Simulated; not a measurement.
# Er2Si2Al, PBE: a self-consistent calculation at fixed positions

Program: an electronic-structure code (development build), plane waves with its own PAW datasets. The cell is a known structure type with other elements put in, at an estimated volume. It was generated, and needn't be a real material.

## Input

Lengths are in Å, energies in eV and positions fractional. Keys for the starting density, mixing and convergence are left out.

```yaml
crystal:
  lattice:
    - [0.0, 0.0, 4.01665089]
    - [4.26164261, -2.89200905, 2.00832544]
    - [4.26164261, 2.89200905, -2.00832544]
  atoms:
    - { symbol: Er, position: [0.5, 0.71287, 0.71287] }
    - { symbol: Er, position: [0.5, 0.28713, 0.28713] }
    - { symbol: Si, position: [0.7899, 0.7101, 0.2899] }
    - { symbol: Si, position: [0.2101, 0.2899, 0.7101] }
    - { symbol: Al, position: [0.0, 0.0, 0.0] }
kpoints:
  mp_grid: { grid: [6, 4, 4], shift: [0.5, 0.0, 0.0] }
magnetization:
  spin_polarized: true
scf:
  occupations: { method: fermi_dirac, width: 0.0522 }
hamiltonian:
  pseudopotentials: { kind: paw }
  xc: pbe
basis:
  ecutwfc: 420
```

## Result

- Free energy: -25986.5763 eV per cell, -5197.3153 eV per atom (its zero depends on the PAW datasets)
- Energy extrapolated to zero smearing: -25986.5341 eV per cell
- Valence electrons: 55
- k-points at the start of the run: 30
- Spin: collinear
- Total spin moment of the cell: about 5.4 μB

Electrons near each atom are the smooth valence density's integral over a sphere (radii in Å: Er 1.40, Si 1.40, Al 1.40). The spheres may overlap, only waves up to 11 Å⁻¹ are summed, and the values aren't ionic charges. The spin moments are the program's own, from other spheres that don't overlap.

| Atom | Electrons | Spin moment, μB |
|---|---|---|
| Er 1 | 19.98 | 2.67 |
| Er 2 | 19.98 | 2.67 |
| Si 3 | 3.50 | 0.00 |
| Si 4 | 3.50 | 0.00 |
| Al 5 | 2.15 | -0.01 |

Long-wave Fourier components of the smooth valence density, as its integral over the cell times exp(-iG·r), in electrons:

| h k l | d, Å | Re | Im |
|---|---|---|---|
| 0 0 1 | 4.786 | -8.03 | 0.00 |
| 0 1 0 | 4.786 | -8.03 | 0.00 |
| 0 1 1 | 4.262 | -25.4 | 0.00 |
| 1 0 -1 | 3.633 | 4.99 | 0.00 |
| 1 1 0 | 3.633 | 4.99 | 0.00 |
| 1 0 0 | 3.299 | -29.2 | 0.00 |
| 1 1 -1 | 3.299 | -29.2 | 0.00 |
| 0 1 -1 | 2.892 | 26.8 | 0.00 |
| 1 0 -2 | 2.609 | 23.8 | 0.00 |
| 1 1 1 | 2.609 | 23.8 | 0.00 |
| 1 2 0 | 2.609 | 23.8 | 0.00 |
| 1 -1 -1 | 2.609 | 23.8 | 0.00 |
| 0 2 1 | 2.550 | 16.4 | 0.00 |
| 0 1 2 | 2.550 | 16.4 | 0.00 |

This state isn't known to be the ground state. An open f shell has many self-consistent states, and a run often ends in a higher one.
